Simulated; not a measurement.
# S4Li2Nb2, PBE with spin-orbit coupling: a self-consistent calculation at fixed positions

Program: an electronic-structure code (development build), plane waves with its own PAW datasets. The cell is strained, with displaced atoms. It was generated, and needn't be a real material.

## Input

Lengths are in Å, energies in eV and positions fractional. Keys for the starting density, mixing and convergence are left out.

```yaml
crystal:
  lattice:
    - [1.633403, 2.772928, 0.002447]
    - [-1.587667, 2.746523, 0.007815]
    - [-0.020787, 0.022945, 12.569329]
  atoms:
    - { symbol: S, position: [0.302879, 0.343934, 0.135414] }
    - { symbol: S, position: [0.718662, 0.674688, 0.616548] }
    - { symbol: S, position: [0.384833, 0.349982, 0.357357] }
    - { symbol: S, position: [0.593088, 0.74685, 0.88136] }
    - { symbol: Li, position: [0.019119, 0.033938, 0.011903] }
    - { symbol: Li, position: [0.026506, 0.014056, 0.499626] }
    - { symbol: Nb, position: [0.029372, 0.942395, 0.245986], spin: 1, spin_axis: [-0.00165, 0.00183, 1.0] }
    - { symbol: Nb, position: [0.987404, 0.033645, 0.754946], spin: 1, spin_axis: [-0.00165, 0.00183, 1.0] }
kpoints:
  mp_grid: { grid: [6, 6, 2], shift: [0.5, 0.5, 0.0] }
magnetization:
  noncollinear: true
  spin_orbit: true
scf:
  occupations: { method: fermi_dirac, width: 0.0372 }
hamiltonian:
  pseudopotentials: { kind: paw_fr }
  xc: pbe
basis:
  ecutwfc: 420
```

## Result

- Free energy: -13132.0648 eV per cell, -1641.5081 eV per atom (its zero depends on the PAW datasets)
- Energy extrapolated to zero smearing: -13132.0648 eV per cell
- Valence electrons: 56
- k-points at the start of the run: 72
- Spin: spinor wavefunctions, with every site's spin moment under 0.01 μB

Electrons near each atom are the smooth valence density's integral over a sphere (radii in Å: S 1.32, Li 1.40, Nb 1.40). The spheres may overlap, only waves up to 11 Å⁻¹ are summed, and the values aren't ionic charges.

| Atom | Electrons |
|---|---|
| S 1 | 5.95 |
| S 2 | 5.56 |
| S 3 | 5.90 |
| S 4 | 5.66 |
| Li 5 | 3.24 |
| Li 6 | 3.13 |
| Nb 7 | 12.30 |
| Nb 8 | 11.59 |

Long-wave Fourier components of the smooth valence density, as the integral over the cell of the density times exp(-iG·r), in electrons:

| h k l | d, Å | Re | Im |
|---|---|---|---|
| 0 0 1 | 12.569 | 0.84 | -1.30 |
| 0 0 2 | 6.285 | -17.7 | -0.32 |
| 0 0 3 | 4.190 | -1.44 | 1.95 |
| 0 0 4 | 3.142 | 6.98 | -1.39 |
| 1 0 0 | 2.802 | 11.1 | -1.46 |
| 0 1 0 | 2.762 | 11.6 | 0.87 |
| 1 1 0 | 2.759 | 11.0 | 0.06 |
| 1 0 -1 | 2.735 | 6.54 | -1.32 |
| 1 0 1 | 2.734 | -6.79 | -0.98 |
| 0 1 1 | 2.700 | -1.10 | 1.16 |
| 1 1 1 | 2.697 | 6.88 | -1.65 |
| 0 1 -1 | 2.695 | 3.10 | -1.43 |
| 1 1 -1 | 2.693 | -6.93 | 0.23 |
| 1 0 -2 | 2.560 | -7.60 | 3.15 |

This state isn't known to be the ground state.
